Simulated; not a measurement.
# ReCl6Zn2, r2SCAN0: a self-consistent calculation at fixed positions

Program: an electronic-structure code (development build), plane waves with its own PAW datasets. The cell is a known structure type with other elements put in, at an estimated volume. It was generated, and needn't be a real material.

## Input

Lengths are in Å, energies in eV and positions fractional. Keys for the starting density, mixing and convergence are left out.

```yaml
crystal:
  lattice:
    - [3.22266, 5.581806, 0.0]
    - [-3.22266, 5.581806, 0.0]
    - [0.0, 0.0, 5.074105]
  atoms:
    - { symbol: Re, position: [0.0, 0.0, 0.0] }
    - { symbol: Cl, position: [0.3151, 0.8425, 0.2231] }
    - { symbol: Cl, position: [0.8424, 0.3151, 0.2231] }
    - { symbol: Cl, position: [0.8425, 0.8424, 0.2231] }
    - { symbol: Cl, position: [0.1576, 0.1575, 0.7769] }
    - { symbol: Cl, position: [0.1575, 0.6849, 0.7769] }
    - { symbol: Cl, position: [0.6849, 0.1576, 0.7769] }
    - { symbol: Zn, position: [0.3333, 0.3334, 0.2971] }
    - { symbol: Zn, position: [0.6667, 0.6666, 0.7029] }
kpoints:
  mp_grid: { grid: [2, 2, 2], shift: [0, 0, 0] }
magnetization:
  spin_polarized: false
scf:
  occupations: { method: fermi_dirac }
hamiltonian:
  pseudopotentials: { kind: paw }
  xc: r2scan0
basis:
  ecutwfc: 500
```

## Result

The hybrid ran on the mesh above. Its free energy and density were then corrected to a 3×3×4 mesh, by adding the change that an r2SCAN run showed between the two meshes.

- Free energy: -24024.4998 eV per cell, -2669.3889 eV per atom (its zero depends on the PAW datasets)
- Valence electrons: 81
- k-points at the start of the run: 6
- Spin: not polarised

Electrons near each atom are the smooth valence density's integral over a sphere (radii in Å: Re 1.40, Cl 1.28, Zn 1.40). The spheres may overlap, only waves up to 11 Å⁻¹ are summed, and the values aren't ionic charges.

| Atom | Electrons |
|---|---|
| Re 1 | 15.28 |
| Cl 2 | 6.51 |
| Cl 3 | 6.51 |
| Cl 4 | 6.51 |
| Cl 5 | 6.51 |
| Cl 6 | 6.51 |
| Cl 7 | 6.51 |
| Zn 8 | 10.70 |
| Zn 9 | 10.70 |

Long-wave Fourier components of the smooth valence density, as its integral over the cell times exp(-iG·r), in electrons:

| h k l | d, Å | Re | Im |
|---|---|---|---|
| 0 1 0 | 5.582 | 9.74 | 0.00 |
| 1 1 0 | 5.582 | 9.75 | 0.00 |
| 1 0 0 | 5.582 | 9.75 | 0.00 |
| 0 0 1 | 5.074 | 11.4 | 0.00 |
| 0 1 1 | 3.755 | 4.82 | 0.00 |
| 0 1 -1 | 3.755 | 22.4 | 0.00 |
| 1 1 1 | 3.755 | 22.4 | 0.00 |
| 1 1 -1 | 3.755 | 4.81 | 0.00 |
| 1 0 1 | 3.755 | 4.81 | 0.00 |
| 1 0 -1 | 3.755 | 22.4 | 0.00 |
| 1 2 0 | 3.223 | 18.7 | -0.01 |
| 1 -1 0 | 3.223 | 18.7 | -0.01 |
| 2 1 0 | 3.223 | 18.7 | 0.01 |
| 0 2 0 | 2.791 | -9.76 | 0.00 |

This state isn't known to be the ground state.
